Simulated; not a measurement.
# O8Br2Dy2, a composed functional: a self-consistent calculation at fixed positions

Program: an electronic-structure code (development build), plane waves with its own PAW datasets. The cell is a known structure type with other elements put in, at an estimated volume. It was generated, and needn't be a real material.

## Input

Lengths are in Å, energies in eV and positions fractional. Keys for the starting density, mixing and convergence are left out.

```yaml
crystal:
  lattice:
    - [-3.663849, 3.663849, 3.270127]
    - [3.663849, -3.663849, 3.270127]
    - [3.663849, 3.663849, -3.270127]
  atoms:
    - { symbol: O, position: [0.508, 0.327, 0.181] }
    - { symbol: O, position: [0.077, 0.396, 0.319] }
    - { symbol: O, position: [0.146, 0.327, 0.819] }
    - { symbol: O, position: [0.077, 0.758, 0.681] }
    - { symbol: O, position: [0.242, 0.923, 0.319] }
    - { symbol: O, position: [0.673, 0.492, 0.819] }
    - { symbol: O, position: [0.604, 0.923, 0.681] }
    - { symbol: O, position: [0.673, 0.854, 0.181] }
    - { symbol: Br, position: [0.5, 0.5, 0.0] }
    - { symbol: Br, position: [0.25, 0.75, 0.5] }
    - { symbol: Dy, position: [0.0, 0.0, 0.0] }
    - { symbol: Dy, position: [0.75, 0.25, 0.5] }
kpoints:
  mp_grid: { grid: [4, 4, 4], shift: [0.0, 0.0, 0.0] }
magnetization:
  spin_polarized: false
scf:
  occupations: { method: gaussian, width: 0.0118 }
  lower_state_search: "off"
hamiltonian:
  pseudopotentials: { kind: paw }
  xc: { exchange: { rpw86: 0.39, pbe: 0.61 }, correlation: pbe }
basis:
  ecutwfc: 420
```

## Result

- Free energy: -31394.7825 eV per cell, -2616.2319 eV per atom (its zero depends on the PAW datasets)
- Energy extrapolated to zero smearing: -31394.7774 eV per cell
- Valence electrons: 102
- k-points at the start of the run: 13
- Spin: not polarised

Electrons near each atom are the smooth valence density's integral over a sphere (radii in Å: O 0.95, Br 1.40, Dy 1.40). The spheres may overlap, only waves up to 11 Å⁻¹ are summed, and the values aren't ionic charges.

| Atom | Electrons |
|---|---|
| O 1 | 5.72 |
| O 2 | 5.72 |
| O 3 | 5.72 |
| O 4 | 5.72 |
| O 5 | 5.72 |
| O 6 | 5.72 |
| O 7 | 5.72 |
| O 8 | 5.72 |
| Br 9 | 8.10 |
| Br 10 | 8.10 |
| Dy 11 | 17.82 |
| Dy 12 | 17.82 |

Long-wave Fourier components of the smooth valence density, as its integral over the cell times exp(-iG·r), in electrons:

| h k l | d, Å | Re | Im |
|---|---|---|---|
| 1 0 -1 | 4.879 | 10.1 | -10.1 |
| 0 1 0 | 4.879 | 10.1 | -10.1 |
| 0 1 -1 | 4.879 | 10.1 | 10.1 |
| 1 0 0 | 4.879 | 10.1 | 10.1 |
| 1 -1 1 | 3.664 | 42.2 | 0.00 |
| 1 -1 -1 | 3.664 | 42.2 | 0.00 |
| 2 -1 -1 | 2.930 | 2.75 | 2.75 |
| 0 1 1 | 2.930 | 2.75 | 2.75 |
| 0 1 -2 | 2.930 | 2.75 | -2.75 |
| 1 0 1 | 2.930 | 2.75 | -2.75 |
| 1 0 -2 | 2.930 | 2.75 | 2.75 |
| 1 -2 0 | 2.930 | 2.75 | -2.75 |
| 1 -2 1 | 2.930 | 2.75 | 2.75 |
| 2 -1 0 | 2.930 | 2.75 | -2.75 |

A later search on this cell and these settings reached a state 14 meV per atom lower, so the state above isn't the ground state.
